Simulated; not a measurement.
# Ru2O4, r2SCAN with spin-orbit coupling: a self-consistent calculation at fixed positions

Program: an electronic-structure code (development build), plane waves with its own PAW datasets. The cell is strained, with displaced atoms. It was generated, and needn't be a real material.

## Input

Lengths are in Å, energies in eV and positions fractional. Keys for the starting density, mixing and convergence are left out.

```yaml
crystal:
  lattice:
    - [4.459343, -0.017839, 0.028947]
    - [-0.017633, 4.403497, 0.002729]
    - [0.019959, 0.001904, 3.172359]
  atoms:
    - { symbol: Ru, position: [0.007586, 0.984331, 0.960639], spin: 2, spin_axis: [0.00629, 0.0006, 0.99998] }
    - { symbol: Ru, position: [0.504001, 0.474147, 0.508293], spin: 2, spin_axis: [0.00629, 0.0006, 0.99998] }
    - { symbol: O, position: [0.295607, 0.308181, 0.969235] }
    - { symbol: O, position: [0.705124, 0.716044, 0.097029] }
    - { symbol: O, position: [0.807769, 0.201212, 0.476465] }
    - { symbol: O, position: [0.204849, 0.796847, 0.503152] }
kpoints:
  mp_grid: { grid: [4, 4, 6], shift: [0.0, 0.0, 0.5] }
magnetization:
  noncollinear: true
  spin_orbit: true
scf:
  occupations: { method: fermi_dirac }
hamiltonian:
  pseudopotentials: { kind: paw_fr }
  xc: r2scan
basis:
  ecutwfc: 500
```

## Result

- Free energy: -14038.2058 eV per cell, -2339.7010 eV per atom (its zero depends on the PAW datasets)
- Energy extrapolated to zero smearing: -14038.1627 eV per cell
- Valence electrons: 56
- k-points at the start of the run: 96
- Spin: spinor wavefunctions
- Total spin moment of the cell: about (0.0, 0.0, 0.0) μB

Electrons near each atom are the smooth valence density's integral over a sphere (radii in Å: Ru 1.40, O 0.95). The spheres may overlap, only waves up to 11 Å⁻¹ are summed, and the values aren't ionic charges. The spin moments are the program's own, under a smooth weight round each atom that overlaps its neighbours', so an atom can show some of a neighbour's spin and they needn't add up to the total.

| Atom | Electrons | Spin moment (x, y, z), μB |
|---|---|---|
| Ru 1 | 15.93 | 0.01, 0.00, 0.63 |
| Ru 2 | 16.01 | -0.01, -0.01, -0.62 |
| O 3 | 5.81 | 0.00, 0.00, -0.01 |
| O 4 | 5.80 | 0.00, 0.00, 0.08 |
| O 5 | 5.80 | 0.00, 0.00, -0.11 |
| O 6 | 5.78 | 0.00, 0.00, 0.01 |

Long-wave Fourier components of the smooth valence density, as the integral over the cell of the density times exp(-iG·r), in electrons:

| h k l | d, Å | Re | Im |
|---|---|---|---|
| 1 0 0 | 4.459 | 0.39 | -0.40 |
| 0 1 0 | 4.403 | 0.23 | -0.51 |
| 0 0 1 | 3.172 | -1.16 | 0.61 |
| 1 -1 0 | 3.146 | 21.0 | -2.25 |
| 1 1 0 | 3.121 | 20.9 | 2.14 |
| 1 0 1 | 2.601 | 15.3 | 0.76 |
| 0 1 1 | 2.575 | 13.7 | 3.21 |
| 0 1 -1 | 2.572 | 9.31 | -0.05 |
| 1 0 -1 | 2.569 | 7.90 | -2.85 |
| 1 -1 1 | 2.243 | 12.3 | 1.59 |
| 1 1 1 | 2.236 | -13.7 | 3.18 |
| 2 0 0 | 2.229 | 2.41 | -0.52 |
| 1 -1 -1 | 2.225 | 10.8 | -0.46 |
| 1 1 -1 | 2.214 | -10.5 | -2.44 |

This state isn't known to be the ground state.
